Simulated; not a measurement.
# F6RuBa2K, r2SCAN: a self-consistent calculation at fixed positions

Program: an electronic-structure code (development build), plane waves with its own PAW datasets. The cell is a known structure type with other elements put in, then strained and with its atoms displaced. It was generated, and needn't be a real material.

## Input

Lengths are in Å, energies in eV and positions fractional. Keys for the starting density, mixing and convergence are left out.

```yaml
crystal:
  lattice:
    - [-0.167368, 4.36586, 4.294748]
    - [4.383878, -0.186831, 4.314211]
    - [4.21307, 4.214514, -0.016023]
  atoms:
    - { symbol: F, position: [0.77873, 0.239401, 0.203887] }
    - { symbol: F, position: [0.234618, 0.773181, 0.221119] }
    - { symbol: F, position: [0.222639, 0.763058, 0.762005] }
    - { symbol: F, position: [0.787645, 0.195942, 0.758466] }
    - { symbol: F, position: [0.214293, 0.226161, 0.766629] }
    - { symbol: F, position: [0.748738, 0.748755, 0.2676] }
    - { symbol: Ru, position: [0.003616, 0.017667, 0.997898] }
    - { symbol: Ba, position: [0.227521, 0.270791, 0.246255] }
    - { symbol: Ba, position: [0.720973, 0.748556, 0.761827] }
    - { symbol: K, position: [0.497032, 0.497462, 0.504636] }
kpoints:
  mp_grid: { grid: [4, 4, 4], shift: [0.0, 0.0, 0.5] }
magnetization:
  spin_polarized: false
scf:
  occupations: { method: cold, width: 0.0579 }
  lower_state_search: "off"
hamiltonian:
  pseudopotentials: { kind: paw }
  xc: r2scan
basis:
  ecutwfc: 500
```

## Result

- Free energy: -24228.4030 eV per cell, -2422.8403 eV per atom (its zero depends on the PAW datasets)
- Energy extrapolated to zero smearing: -24228.4022 eV per cell
- Valence electrons: 87
- k-points at the start of the run: 32
- Spin: not polarised

Electrons near each atom are the smooth valence density's integral over a sphere (radii in Å: F 0.96, Ru 1.40, Ba 1.40, K 1.40). The spheres may overlap, only waves up to 11 Å⁻¹ are summed, and the values aren't ionic charges.

| Atom | Electrons |
|---|---|
| F 1 | 6.80 |
| F 2 | 6.76 |
| F 3 | 6.73 |
| F 4 | 6.76 |
| F 5 | 6.85 |
| F 6 | 6.74 |
| Ru 7 | 15.92 |
| Ba 8 | 7.34 |
| Ba 9 | 7.34 |
| K 10 | 8.14 |

Long-wave Fourier components of the smooth valence density, as its integral over the cell times exp(-iG·r), in electrons:

| h k l | d, Å | Re | Im |
|---|---|---|---|
| 0 1 0 | 5.174 | 10.1 | -1.07 |
| 1 0 0 | 5.144 | 11.7 | -0.46 |
| 0 0 1 | 4.915 | 10.4 | 0.68 |
| 1 1 1 | 4.891 | 10.3 | -1.13 |
| 1 0 1 | 4.374 | 20.7 | -0.28 |
| 0 1 1 | 4.372 | 20.4 | 0.13 |
| 1 1 0 | 4.312 | 20.6 | -4.74 |
| 1 -1 0 | 3.219 | 13.1 | 4.75 |
| 0 1 -1 | 3.083 | 11.7 | -4.91 |
| 1 2 1 | 3.071 | 10.9 | -2.72 |
| 1 0 -1 | 3.070 | 11.8 | -1.57 |
| 2 1 1 | 3.058 | 11.4 | -0.99 |
| 1 1 2 | 2.980 | 11.0 | -4.87 |
| 1 -1 1 | 2.697 | -0.24 | 1.71 |

This state isn't known to be the ground state.
